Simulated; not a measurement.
# Si2Ag2Sr, a composed functional: a self-consistent calculation at fixed positions

Program: an electronic-structure code (development build), plane waves with its own PAW datasets. The cell is a slab in vacuum. It was generated, and needn't be a real material.

## Input

Lengths are in Å, energies in eV and positions fractional. Keys for the starting density, mixing and convergence are left out.

```yaml
crystal:
  lattice:
    - [4.404296, 0.0, 0.0]
    - [2.054244, -5.888947, 0.0]
    - [0.0, 0.0, 19.87539577]
  atoms:
    - { symbol: Si, position: [0.359166, 0.379569, 0.49839034] }
    - { symbol: Si, position: [0.548783, 0.022708, 0.54977875] }
    - { symbol: Ag, position: [0.696435, 0.631336, 0.47271626] }
    - { symbol: Ag, position: [0.148173, 0.780309, 0.57233556] }
    - { symbol: Sr, position: [0.990971, 0.030021, 0.42766444] }
kpoints:
  mp_grid: { grid: [4, 3, 1], shift: [0.0, 0.5, 0.0] }
magnetization:
  spin_polarized: false
scf:
  occupations: { method: gaussian, width: 0.2773 }
  lower_state_search: "off"
hamiltonian:
  pseudopotentials: { kind: paw }
  xc: { exchange: rpw86, correlation: lda }
efield:
  axis: 3
  dipole_correction: true
  amplitude: -0.064
basis:
  ecutwfc: 420
```

## Result

- Free energy: -20328.2452 eV per cell, -4065.6490 eV per atom (its zero depends on the PAW datasets)
- Energy extrapolated to zero smearing: -20328.2029 eV per cell
- Valence electrons: 56
- k-points at the start of the run: 7
- Spin: not polarised

Electrons near each atom are the smooth valence density's integral over a sphere (radii in Å: Si 1.40, Ag 1.40, Sr 1.40). The spheres may overlap, only waves up to 11 Å⁻¹ are summed, and the values aren't ionic charges.

| Atom | Electrons |
|---|---|
| Si 1 | 3.22 |
| Si 2 | 3.20 |
| Ag 3 | 18.08 |
| Ag 4 | 18.01 |
| Sr 5 | 8.01 |

Long-wave Fourier components of the smooth valence density, as its integral over the cell times exp(-iG·r), in electrons:

| h k l | d, Å | Re | Im |
|---|---|---|---|
| 0 0 1 | 19.875 | -51.8 | 2.02 |
| 0 0 2 | 9.938 | 40.5 | -3.17 |
| 0 0 3 | 6.625 | -25.4 | 2.79 |
| 0 1 0 | 5.889 | -0.10 | 25.2 |
| 0 1 1 | 5.646 | -4.38 | -22.1 |
| 0 1 -1 | 5.646 | 6.70 | -24.4 |
| 0 1 2 | 5.066 | 5.41 | 15.8 |
| 0 1 -2 | 5.066 | -13.3 | 20.4 |
| 0 0 4 | 4.969 | 10.3 | -0.66 |
| 0 1 3 | 4.402 | -2.86 | -7.33 |
| 0 1 -3 | 4.402 | 17.6 | -14.7 |
| 1 0 0 | 4.159 | 6.87 | 1.59 |
| 1 1 0 | 4.091 | 10.5 | -4.70 |
| 1 0 1 | 4.070 | 2.15 | -0.93 |

This state isn't known to be the ground state.
